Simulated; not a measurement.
# Sb2Mg2Cu2, PBE with spin-orbit coupling: a self-consistent calculation at fixed positions

Program: an electronic-structure code (development build), plane waves with its own PAW datasets. The cell matches entry 1536177 of the Crystallography Open Database, at 1.013 times its volume per atom.

## Input

Lengths are in Å, energies in eV and positions fractional. Keys for the starting density, mixing and convergence are left out.

```yaml
crystal:
  lattice:
    - [3.09709047, 3.09709047, 6.19418094]
    - [6.19418094, 3.09709047, 3.09709047]
    - [3.09709047, 6.19418094, 3.09709047]
  atoms:
    - { symbol: Sb, position: [0.0, 0.0, 0.0] }
    - { symbol: Sb, position: [0.5, 0.5, 0.5] }
    - { symbol: Mg, position: [0.25, 0.25, 0.25] }
    - { symbol: Mg, position: [0.75, 0.75, 0.75] }
    - { symbol: Cu, position: [0.125, 0.125, 0.125], spin: 1, spin_axis: [0.40825, 0.8165, 0.40825] }
    - { symbol: Cu, position: [0.625, 0.625, 0.625], spin: 1, spin_axis: [0.40825, 0.8165, 0.40825] }
kpoints:
  mp_grid: { grid: [5, 5, 5], shift: [0.0, 0.0, 0.0] }
magnetization:
  noncollinear: true
  spin_orbit: true
scf:
  occupations: { method: gaussian, width: 0.044 }
hamiltonian:
  pseudopotentials: { kind: paw_fr }
  xc: pbe
basis:
  ecutwfc: 420
```

## Result

- Free energy: -30074.1553 eV per cell, -5012.3592 eV per atom (its zero depends on the PAW datasets)
- Energy extrapolated to zero smearing: -30074.1540 eV per cell
- Valence electrons: 88
- k-points at the start of the run: 65
- Spin: spinor wavefunctions, with every site's spin moment under 0.01 μB

Electrons near each atom are the smooth valence density's integral over a sphere (radii in Å: Sb 1.40, Mg 1.40, Cu 1.40). The spheres may overlap, only waves up to 11 Å⁻¹ are summed, and the values aren't ionic charges.

| Atom | Electrons |
|---|---|
| Sb 1 | 13.19 |
| Sb 2 | 13.19 |
| Mg 3 | 8.92 |
| Mg 4 | 8.92 |
| Cu 5 | 18.72 |
| Cu 6 | 18.72 |

Long-wave Fourier components of the smooth valence density, as its integral over the cell times exp(-iG·r), in electrons:

| h k l | d, Å | Re | Im |
|---|---|---|---|
| 0 1 1 | 3.576 | 5.12 | -31.3 |
| 1 0 1 | 3.576 | 5.12 | -31.3 |
| 1 1 0 | 3.576 | 5.12 | -31.3 |
| 2 2 2 | 3.576 | 5.11 | 31.3 |
| 2 1 1 | 3.097 | 3.02 | 0.00 |
| 1 1 2 | 3.097 | 3.02 | 0.00 |
| 1 2 1 | 3.097 | 3.02 | 0.00 |
| 1 0 -1 | 2.190 | 49.3 | 0.00 |
| 0 1 -1 | 2.190 | 49.3 | 0.00 |
| 1 -1 0 | 2.190 | 49.3 | 0.00 |
| 2 3 3 | 2.190 | 49.3 | 0.00 |
| 3 2 3 | 2.190 | 49.3 | 0.00 |
| 3 3 2 | 2.190 | 49.3 | 0.00 |
| 2 0 0 | 1.868 | -0.33 | -21.3 |

This state isn't known to be the ground state.
